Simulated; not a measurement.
# Sn2Zr2S2, a composed functional: a self-consistent calculation at fixed positions

Program: an electronic-structure code (development build), plane waves with its own PAW datasets. The cell is a known structure type with other elements put in, then strained and with its atoms displaced. It was generated, and needn't be a real material.

## Input

Lengths are in Å, energies in eV and positions fractional. Keys for the starting density, mixing and convergence are left out.

```yaml
crystal:
  lattice:
    - [3.663768, -0.015273, 0.02057]
    - [-0.015273, 3.671076, 0.040894]
    - [0.045933, 0.091318, 8.153227]
  atoms:
    - { symbol: Sn, position: [0.011217, 0.977217, 0.0095] }
    - { symbol: Sn, position: [0.514479, 0.48009, 0.011237] }
    - { symbol: Zr, position: [0.986632, 0.518696, 0.25665] }
    - { symbol: Zr, position: [0.495335, 0.00641, 0.744197] }
    - { symbol: S, position: [0.022431, 0.513094, 0.606744] }
    - { symbol: S, position: [0.484048, 0.000889, 0.38128] }
kpoints:
  mp_grid: { grid: [3, 3, 1], shift: [0, 0, 0] }
magnetization:
  spin_polarized: false
scf:
  occupations: { method: fermi_dirac, width: 0.0163 }
hamiltonian:
  pseudopotentials: { kind: paw }
  xc:
    exchange: pbe
    correlation: pbe
    exx: [{ coeff: 0.286, omega: 1.078 }, { coeff: 0.042 }]
basis:
  ecutwfc: 420
```

## Result

The hybrid ran on the mesh above. Its free energy and density were then corrected to a 5×5×3 mesh, by adding the change that a PBE run showed between the two meshes.

- Free energy: -22236.5471 eV per cell, -3706.0912 eV per atom (its zero depends on the PAW datasets)
- Valence electrons: 64
- k-points at the start of the run: 5
- Spin: not polarised

Electrons near each atom are the smooth valence density's integral over a sphere (radii in Å: Sn 1.40, Zr 1.40, S 1.32). The spheres may overlap, only waves up to 11 Å⁻¹ are summed, and the values aren't ionic charges.

| Atom | Electrons |
|---|---|
| Sn 1 | 13.07 |
| Sn 2 | 13.06 |
| Zr 3 | 10.24 |
| Zr 4 | 10.04 |
| S 5 | 5.32 |
| S 6 | 5.34 |

Long-wave Fourier components of the smooth valence density, as its integral over the cell times exp(-iG·r), in electrons:

| h k l | d, Å | Re | Im |
|---|---|---|---|
| 0 0 1 | 8.151 | 16.6 | -1.98 |
| 0 0 2 | 4.076 | 5.60 | -2.47 |
| 0 1 0 | 3.670 | -0.01 | 1.01 |
| 1 0 0 | 3.663 | 0.02 | -0.25 |
| 0 1 1 | 3.375 | 1.05 | 9.31 |
| 1 0 1 | 3.356 | 0.71 | -8.41 |
| 1 0 -1 | 3.327 | -0.99 | 9.82 |
| 0 1 -1 | 3.319 | -0.73 | -9.25 |
| 0 1 2 | 2.758 | -0.18 | 3.67 |
| 1 0 2 | 2.740 | 0.26 | -3.72 |
| 0 0 3 | 2.717 | 17.8 | -2.63 |
| 1 0 -2 | 2.709 | 0.42 | 3.20 |
| 0 1 -2 | 2.697 | -0.46 | -3.94 |
| 1 -1 0 | 2.604 | 0.40 | -4.50 |

This state isn't known to be the ground state.
